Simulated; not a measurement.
# In2Se4Cs4, r2SCAN: a self-consistent calculation at fixed positions

Program: an electronic-structure code (development build), plane waves with its own PAW datasets. The cell is a known structure type with other elements put in, then strained and with its atoms displaced. It was generated, and needn't be a real material.

## Input

Lengths are in Å, energies in eV and positions fractional. Keys for the starting density, mixing and convergence are left out.

```yaml
crystal:
  lattice:
    - [-0.027337, 0.011692, 6.767881]
    - [7.773173, 0.006913, -0.031038]
    - [3.906779, 7.353425, -3.386933]
  atoms:
    - { symbol: In, position: [0.246032, 0.988805, 0.001832] }
    - { symbol: In, position: [0.745229, 0.993289, 0.001694] }
    - { symbol: Se, position: [0.90198, 0.284128, 0.807213] }
    - { symbol: Se, position: [0.102624, 0.719093, 0.199796] }
    - { symbol: Se, position: [0.591631, 0.084154, 0.196729] }
    - { symbol: Se, position: [0.391983, 0.919056, 0.79771] }
    - { symbol: Cs, position: [0.163499, 0.188049, 0.304056] }
    - { symbol: Cs, position: [0.841848, 0.812142, 0.700953] }
    - { symbol: Cs, position: [0.346611, 0.47879, 0.704882] }
    - { symbol: Cs, position: [0.655412, 0.517102, 0.287026] }
kpoints:
  mp_grid: { grid: [3, 3, 3], shift: [0.5, 0.0, 0.5] }
magnetization:
  spin_polarized: false
scf:
  occupations: { method: fermi_dirac, width: 0.0237 }
  lower_state_search: "off"
hamiltonian:
  pseudopotentials: { kind: paw }
  xc: r2scan
basis:
  ecutwfc: 500
```

## Result

- Free energy: -55889.2228 eV per cell, -5588.9223 eV per atom (its zero depends on the PAW datasets)
- Energy extrapolated to zero smearing: -55889.2124 eV per cell
- Valence electrons: 126
- k-points at the start of the run: 14
- Spin: not polarised

Electrons near each atom are the smooth valence density's integral over a sphere (radii in Å: In 1.40, Se 1.40, Cs 1.40). The spheres may overlap, only waves up to 11 Å⁻¹ are summed, and the values aren't ionic charges.

| Atom | Electrons |
|---|---|
| In 1 | 11.55 |
| In 2 | 11.60 |
| Se 3 | 15.05 |
| Se 4 | 15.10 |
| Se 5 | 15.07 |
| Se 6 | 15.08 |
| Cs 7 | 6.69 |
| Cs 8 | 6.69 |
| Cs 9 | 6.69 |
| Cs 10 | 6.69 |

Long-wave Fourier components of the smooth valence density, as its integral over the cell times exp(-iG·r), in electrons:

| h k l | d, Å | Re | Im |
|---|---|---|---|
| 0 0 1 | 7.356 | 34.3 | -0.32 |
| 0 1 1 | 6.878 | 33.6 | 0.57 |
| 0 1 0 | 6.868 | 34.0 | 0.88 |
| 1 0 0 | 6.156 | -0.53 | -1.60 |
| 1 0 -1 | 6.140 | 0.10 | -0.35 |
| 1 -1 -1 | 5.125 | -0.06 | -0.52 |
| 1 1 0 | 5.084 | -1.13 | -0.52 |
| 1 -1 0 | 4.208 | -29.6 | -1.71 |
| 1 -1 -2 | 4.202 | 29.2 | 2.16 |
| 1 1 1 | 4.190 | 30.2 | -0.09 |
| 1 1 -1 | 4.175 | -28.2 | -0.65 |
| 0 1 2 | 4.151 | 23.2 | -0.66 |
| 0 1 -1 | 4.144 | 20.9 | 0.52 |
| 1 0 1 | 3.978 | 0.08 | 1.39 |

This state isn't known to be the ground state.
